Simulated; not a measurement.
# Ge2Lu2Au2, r2SCAN: a self-consistent calculation at fixed positions

Program: an electronic-structure code (development build), plane waves with its own PAW datasets. The cell is strained, with displaced atoms. It was generated, and needn't be a real material.

## Input

Lengths are in Å, energies in eV and positions fractional. Keys for the starting density, mixing and convergence are left out.

```yaml
crystal:
  lattice:
    - [4.4993, 0.078235, 0.047404]
    - [-2.181896, 3.747429, -0.133406]
    - [0.077035, -0.205858, 7.186295]
  atoms:
    - { symbol: Ge, position: [0.348353, 0.660371, 0.28502] }
    - { symbol: Ge, position: [0.669535, 0.334632, 0.785503] }
    - { symbol: Lu, position: [0.998449, 0.004044, 0.988218] }
    - { symbol: Lu, position: [0.99664, 0.996806, 0.488453] }
    - { symbol: Au, position: [0.338726, 0.661315, 0.701667] }
    - { symbol: Au, position: [0.678471, 0.343895, 0.202116] }
kpoints:
  mp_grid: { grid: [5, 5, 3], shift: [0.5, 0.0, 0.0] }
magnetization:
  spin_polarized: false
scf:
  occupations: { method: gaussian, width: 0.1151 }
  lower_state_search: "off"
hamiltonian:
  pseudopotentials: { kind: paw }
  xc: r2scan
basis:
  ecutwfc: 500
```

## Result

- Free energy: -64424.9804 eV per cell, -10737.4967 eV per atom (its zero depends on the PAW datasets)
- Energy extrapolated to zero smearing: -64424.9784 eV per cell
- Valence electrons: 116
- k-points at the start of the run: 38
- Spin: not polarised

Electrons near each atom are the smooth valence density's integral over a sphere (radii in Å: Ge 1.40, Lu 1.40, Au 1.40). The spheres may overlap, only waves up to 11 Å⁻¹ are summed, and the values aren't ionic charges.

| Atom | Electrons |
|---|---|
| Ge 1 | 13.12 |
| Ge 2 | 13.12 |
| Lu 3 | 22.81 |
| Lu 4 | 22.80 |
| Au 5 | 18.06 |
| Au 6 | 18.06 |

Long-wave Fourier components of the smooth valence density, as the integral over the cell of the density times exp(-iG·r), in electrons:

| h k l | d, Å | Re | Im |
|---|---|---|---|
| 1 0 0 | 3.928 | 13.6 | 2.02 |
| 1 -1 0 | 3.804 | 15.6 | 1.90 |
| 0 1 0 | 3.780 | 12.0 | -0.02 |
| 0 0 2 | 3.588 | -4.10 | -0.62 |
| 1 0 -1 | 3.460 | -4.08 | 10.8 |
| 1 -1 1 | 3.431 | -4.38 | -10.8 |
| 1 0 1 | 3.430 | 5.23 | 10.4 |
| 0 1 -1 | 3.428 | 3.45 | -12.0 |
| 1 -1 -1 | 3.296 | 2.99 | -9.65 |
| 0 1 1 | 3.267 | -3.25 | -10.3 |
| 0 1 -2 | 2.681 | 49.3 | -7.16 |
| 1 -1 2 | 2.676 | 47.0 | 6.56 |
| 1 0 -2 | 2.663 | 48.5 | -6.66 |
| 1 0 2 | 2.635 | 47.9 | 5.68 |

This state isn't known to be the ground state.
